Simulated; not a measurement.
# AuY2, r2SCAN: a self-consistent calculation at fixed positions

Program: an electronic-structure code (development build), plane waves with its own PAW datasets. The cell is a crystal's, with a point defect. It was generated, and needn't be a real material.

## Input

Lengths are in Å, energies in eV and positions fractional. Keys for the starting density, mixing and convergence are left out.

```yaml
crystal:
  lattice:
    - [3.754138, 0.056301, -3.507469]
    - [-0.012899, 3.61869, -0.069201]
    - [3.741271, -0.0821, 3.494603]
  atoms:
    - { symbol: Au, position: [0.488382, 0.055455, 0.52451] }
    - { symbol: "Y", position: [0.001026, 0.565179, 0.574468] }
    - { symbol: "Y", position: [0.497735, 0.458111, 0.935682] }
kpoints:
  mp_grid: { grid: [4, 5, 4], shift: [0.0, 0.0, 0.5] }
magnetization:
  spin_polarized: false
scf:
  occupations: { method: fermi_dirac, width: 0.0233 }
  lower_state_search: "off"
hamiltonian:
  pseudopotentials: { kind: paw }
  xc: r2scan
basis:
  ecutwfc: 500
```

## Result

- Free energy: -20883.1296 eV per cell, -6961.0432 eV per atom (its zero depends on the PAW datasets)
- Energy extrapolated to zero smearing: -20883.1265 eV per cell
- Valence electrons: 41
- k-points at the start of the run: 40
- Spin: not polarised

Electrons near each atom are the smooth valence density's integral over a sphere (radii in Å: Au 1.40, Y 1.40). The spheres may overlap, only waves up to 11 Å⁻¹ are summed, and the values aren't ionic charges.

| Atom | Electrons |
|---|---|
| Au 1 | 17.99 |
| Y 2 | 8.77 |
| Y 3 | 8.92 |

Long-wave Fourier components of the smooth valence density, as its integral over the cell times exp(-iG·r), in electrons:

| h k l | d, Å | Re | Im |
|---|---|---|---|
| 1 0 0 | 5.125 | -15.9 | -1.34 |
| 0 0 1 | 5.106 | -15.6 | 9.33 |
| 1 0 1 | 3.748 | 2.23 | -0.86 |
| 0 1 0 | 3.616 | 1.08 | -3.86 |
| 1 0 -1 | 3.499 | 2.00 | 2.69 |
| 0 1 -1 | 2.998 | -11.4 | 3.23 |
| 1 1 0 | 2.988 | -10.8 | 6.69 |
| 1 -1 0 | 2.922 | -9.99 | -7.90 |
| 0 1 1 | 2.906 | -10.6 | -1.40 |
| 1 -1 1 | 2.612 | 18.5 | 3.05 |
| 1 1 1 | 2.593 | 15.3 | -4.91 |
| 1 1 -1 | 2.565 | 18.4 | -1.49 |
| 2 0 0 | 2.562 | 18.3 | 1.52 |
| 0 0 2 | 2.553 | 14.9 | -3.50 |

This state isn't known to be the ground state.
